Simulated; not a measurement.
# Ga2Mn6C2NbF3, PBE: a self-consistent calculation at fixed positions

Program: an electronic-structure code (development build), plane waves with its own PAW datasets. The cell is a stack of two films. It was generated, and needn't be a real material.

## Input

Lengths are in Å, energies in eV and positions fractional. Keys for the starting density, mixing and convergence are left out.

```yaml
crystal:
  lattice:
    - [4.055535, 0.014092, 0.097513]
    - [0.014092, 4.138984, -0.049305]
    - [0.296778, -0.150059, 11.781297]
  atoms:
    - { symbol: Ga, position: [0.889574, 0.316844, 0.240445] }
    - { symbol: Ga, position: [0.88773, 0.326177, 0.577788] }
    - { symbol: Mn, position: [0.353824, 0.345475, 0.077758] }
    - { symbol: Mn, position: [0.352293, 0.313387, 0.413431] }
    - { symbol: Mn, position: [0.364929, 0.838014, 0.245511] }
    - { symbol: Mn, position: [0.379193, 0.807518, 0.588544] }
    - { symbol: Mn, position: [0.903579, 0.822724, 0.079419] }
    - { symbol: Mn, position: [0.853502, 0.787679, 0.413818] }
    - { symbol: C, position: [0.35431, 0.821748, 0.074603] }
    - { symbol: C, position: [0.375741, 0.817119, 0.42188] }
    - { symbol: Nb, position: [0.932949, 0.789278, 0.742058] }
    - { symbol: F, position: [0.448006, 0.787884, 0.749919] }
    - { symbol: F, position: [0.941414, 0.284473, 0.747576] }
    - { symbol: F, position: [0.931866, 0.79549, 0.90335] }
kpoints:
  mp_grid: { grid: [5, 4, 2], shift: [0.0, 0.0, 0.5] }
magnetization:
  spin_polarized: false
scf:
  occupations: { method: fermi_dirac }
  lower_state_search: "off"
hamiltonian:
  pseudopotentials: { kind: paw }
  xc: pbe
basis:
  ecutwfc: 420
```

## Result

- Free energy: -38433.1562 eV per cell, -2745.2254 eV per atom (its zero depends on the PAW datasets)
- Energy extrapolated to zero smearing: -38432.7877 eV per cell
- Valence electrons: 158
- k-points at the start of the run: 20
- Spin: not polarised

Electrons near each atom are the smooth valence density's integral over a sphere (radii in Å: Ga 1.40, Mn 1.40, C 1.06, Nb 1.40, F 0.96). The spheres may overlap, only waves up to 11 Å⁻¹ are summed, and the values aren't ionic charges.

| Atom | Electrons |
|---|---|
| Ga 1 | 11.92 |
| Ga 2 | 12.12 |
| Mn 3 | 14.48 |
| Mn 4 | 14.56 |
| Mn 5 | 14.61 |
| Mn 6 | 14.87 |
| Mn 7 | 14.77 |
| Mn 8 | 14.64 |
| C 9 | 3.91 |
| C 10 | 3.96 |
| Nb 11 | 11.90 |
| F 12 | 6.83 |
| F 13 | 6.80 |
| F 14 | 6.77 |

Long-wave Fourier components of the smooth valence density, as its integral over the cell times exp(-iG·r), in electrons:

| h k l | d, Å | Re | Im |
|---|---|---|---|
| 0 0 1 | 11.768 | -16.7 | -16.1 |
| 0 0 2 | 5.884 | -2.33 | -17.6 |
| 0 1 0 | 4.138 | 4.77 | 24.3 |
| 1 0 0 | 4.052 | 11.5 | -4.91 |
| 0 1 -1 | 3.934 | 11.4 | 1.30 |
| 0 0 3 | 3.923 | 0.98 | -23.6 |
| 1 0 1 | 3.890 | -2.48 | 10.8 |
| 0 1 1 | 3.874 | -6.99 | 4.45 |
| 1 0 -1 | 3.774 | 16.4 | -9.73 |
| 0 1 -2 | 3.425 | -1.91 | -4.16 |
| 1 0 2 | 3.417 | -10.8 | -1.62 |
| 0 1 2 | 3.346 | -6.97 | -1.64 |
| 1 0 -2 | 3.263 | 0.36 | -6.06 |
| 0 0 4 | 2.942 | 0.69 | -10.1 |

This state isn't known to be the ground state.
